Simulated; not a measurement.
# Ni2As4, r2SCAN: a self-consistent calculation at fixed positions

Program: an electronic-structure code (development build), plane waves with its own PAW datasets. The cell is a known structure type with other elements put in, at an estimated volume. It was generated, and needn't be a real material.

## Input

Lengths are in Å, energies in eV and positions fractional. Keys for the starting density, mixing and convergence are left out.

```yaml
crystal:
  lattice:
    - [5.643823, 0.0, 0.0]
    - [0.0, 5.643823, 0.0]
    - [0.0, 0.0, 3.859346]
  atoms:
    - { symbol: Ni, position: [0.0, 0.0, 0.0] }
    - { symbol: Ni, position: [0.5, 0.5, 0.5] }
    - { symbol: As, position: [0.31, 0.31, 0.0] }
    - { symbol: As, position: [0.19, 0.81, 0.5] }
    - { symbol: As, position: [0.69, 0.69, 0.0] }
    - { symbol: As, position: [0.81, 0.19, 0.5] }
kpoints:
  mp_grid: { grid: [3, 3, 5], shift: [0.0, 0.0, 0.0] }
magnetization:
  spin_polarized: false
scf:
  occupations: { method: methfessel_paxton, width: 0.0126 }
  lower_state_search: "off"
hamiltonian:
  pseudopotentials: { kind: paw }
  xc: r2scan
basis:
  ecutwfc: 500
```

## Result

- Free energy: -31147.6738 eV per cell, -5191.2790 eV per atom (its zero depends on the PAW datasets)
- Energy extrapolated to zero smearing: -31147.6737 eV per cell
- Valence electrons: 96
- k-points at the start of the run: 9
- Spin: not polarised

Electrons near each atom are the smooth valence density's integral over a sphere (radii in Å: Ni 1.38, As 1.40). The spheres may overlap, only waves up to 11 Å⁻¹ are summed, and the values aren't ionic charges.

| Atom | Electrons |
|---|---|
| Ni 1 | 17.77 |
| Ni 2 | 17.77 |
| As 3 | 13.81 |
| As 4 | 13.81 |
| As 5 | 13.81 |
| As 6 | 13.81 |

Long-wave Fourier components of the smooth valence density, as the integral over the cell of the density times exp(-iG·r), in electrons:

| h k l | d, Å | Re | Im |
|---|---|---|---|
| 1 1 0 | 3.991 | 36.7 | 0.00 |
| 1 -1 0 | 3.991 | 36.7 | 0.00 |
| 0 1 1 | 3.186 | 12.8 | 0.00 |
| 0 1 -1 | 3.186 | 12.8 | 0.00 |
| 1 0 1 | 3.186 | 12.8 | 0.00 |
| 1 0 -1 | 3.186 | 12.8 | 0.00 |
| 0 2 0 | 2.822 | -1.54 | 0.00 |
| 2 0 0 | 2.822 | -1.54 | 0.00 |
| 1 1 1 | 2.774 | -32.6 | 0.00 |
| 1 1 -1 | 2.774 | -32.6 | 0.00 |
| 1 -1 1 | 2.774 | 32.6 | 0.00 |
| 1 -1 -1 | 2.774 | 32.6 | 0.00 |
| 1 2 0 | 2.524 | 22.5 | 0.00 |
| 1 -2 0 | 2.524 | -22.5 | 0.00 |

This state isn't known to be the ground state. Spin polarisation was switched off, and a magnetic state may lie much lower.
